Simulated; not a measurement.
# Sr18Au12, LDA: a self-consistent calculation at fixed positions

Program: an electronic-structure code (development build), plane waves with its own PAW datasets. The cell is a slab in vacuum. It was generated, and needn't be a real material.

## Input

Lengths are in Å, energies in eV and positions fractional. Keys for the starting density, mixing and convergence are left out.

```yaml
crystal:
  lattice:
    - [8.48823, 0.0, 0.0]
    - [2.732742, -8.040537, 0.0]
    - [0.0, 0.0, 27.18316]
  atoms:
    - { symbol: Sr, position: [0.42646, 0.444999, 0.165955] }
    - { symbol: Sr, position: [0.678875, 0.676372, 0.461325] }
    - { symbol: Sr, position: [0.705126, 0.71594, 0.009967] }
    - { symbol: Sr, position: [0.937723, 0.942821, 0.293208] }
    - { symbol: Au, position: [0.332059, 0.661662, 0.272278] }
    - { symbol: Au, position: [0.578953, 0.935747, 0.549312] }
    - { symbol: Au, position: [0.571751, 0.709966, 0.115596] }
    - { symbol: Au, position: [0.768359, 0.001597, 0.391514] }
    - { symbol: Au, position: [0.839471, 0.283082, 0.224172] }
    - { symbol: Au, position: [0.086692, 0.512923, 0.506027] }
    - { symbol: Au, position: [0.064667, 0.721692, 0.194774] }
    - { symbol: Au, position: [0.289627, 0.961469, 0.477081] }
    - { symbol: Au, position: [0.585958, 0.397669, 0.068384] }
    - { symbol: Au, position: [0.805371, 0.649798, 0.343224] }
    - { symbol: Au, position: [0.565075, 0.110018, 0.242277] }
    - { symbol: Au, position: [0.783486, 0.354335, 0.528951] }
    - { symbol: Sr, position: [0.686051, 0.699058, 0.224148] }
    - { symbol: Sr, position: [0.934078, 0.906561, 0.511458] }
    - { symbol: Sr, position: [0.278833, 0.016433, 0.177139] }
    - { symbol: Sr, position: [0.479707, 0.237643, 0.465933] }
    - { symbol: Sr, position: [0.938432, 0.423743, 0.112991] }
    - { symbol: Sr, position: [0.209341, 0.67815, 0.40823] }
    - { symbol: Sr, position: [0.351536, 0.150094, 0.047563] }
    - { symbol: Sr, position: [0.599737, 0.389717, 0.34104] }
    - { symbol: Sr, position: [0.125687, 0.418625, 0.285446] }
    - { symbol: Sr, position: [0.365345, 0.624477, 0.566795] }
    - { symbol: Sr, position: [0.221723, 0.720157, 0.061403] }
    - { symbol: Sr, position: [0.443113, 0.985872, 0.340532] }
    - { symbol: Sr, position: [0.782535, 0.992397, 0.132857] }
    - { symbol: Sr, position: [0.019131, 0.255081, 0.419587] }
kpoints:
  mp_grid: { grid: [3, 3, 1], shift: [0.0, 0.0, 0.0] }
magnetization:
  spin_polarized: false
scf:
  occupations: { method: fermi_dirac }
  lower_state_search: "off"
hamiltonian:
  pseudopotentials: { kind: paw }
  xc: lda
basis:
  ecutwfc: 420
```

## Result

- Free energy: -216386.0646 eV per cell, -7212.8688 eV per atom (its zero depends on the PAW datasets)
- Energy extrapolated to zero smearing: -216385.7290 eV per cell
- Valence electrons: 408
- k-points at the start of the run: 5
- Spin: not polarised

Electrons near each atom are the smooth valence density's integral over a sphere (radii in Å: Sr 1.40, Au 1.40). The spheres may overlap, only waves up to 11 Å⁻¹ are summed, and the values aren't ionic charges.

| Atom | Electrons |
|---|---|
| Sr 1 | 8.03 |
| Sr 2 | 8.00 |
| Sr 3 | 7.96 |
| Sr 4 | 8.01 |
| Au 5 | 17.76 |
| Au 6 | 17.74 |
| Au 7 | 17.84 |
| Au 8 | 17.78 |
| Au 9 | 17.73 |
| Au 10 | 17.74 |
| Au 11 | 17.77 |
| Au 12 | 17.75 |
| Au 13 | 17.78 |
| Au 14 | 17.76 |
| Au 15 | 17.76 |
| Au 16 | 17.70 |
| Sr 17 | 8.02 |
| Sr 18 | 7.99 |
| Sr 19 | 7.97 |
| Sr 20 | 7.98 |
| Sr 21 | 7.98 |
| Sr 22 | 7.97 |
| Sr 23 | 7.96 |
| Sr 24 | 7.99 |
| Sr 25 | 7.99 |
| Sr 26 | 7.92 |
| Sr 27 | 7.96 |
| Sr 28 | 7.99 |
| Sr 29 | 7.97 |
| Sr 30 | 7.97 |

Long-wave Fourier components of the smooth valence density, as the integral over the cell of the density times exp(-iG·r), in electrons:

| h k l | d, Å | Re | Im |
|---|---|---|---|
| 0 0 1 | 27.183 | -77.3 | -209 |
| 0 0 2 | 13.592 | 33.6 | -33.2 |
| 0 0 3 | 9.061 | -69.8 | -2.17 |
| 0 1 0 | 8.040 | -12.0 | 36.9 |
| 1 0 0 | 8.037 | -32.8 | 44.1 |
| 0 1 1 | 7.710 | -4.98 | 5.30 |
| 0 1 -1 | 7.710 | -43.0 | -9.18 |
| 1 0 1 | 7.707 | 2.50 | 4.20 |
| 1 0 -1 | 7.707 | -46.2 | -13.3 |
| 0 1 2 | 6.920 | 2.19 | 20.5 |
| 0 1 -2 | 6.920 | -3.39 | -23.1 |
| 1 0 2 | 6.918 | -14.5 | 25.9 |
| 1 0 -2 | 6.918 | -11.0 | -27.9 |
| 1 1 0 | 6.902 | 0.00 | 4.02 |

This state isn't known to be the ground state.
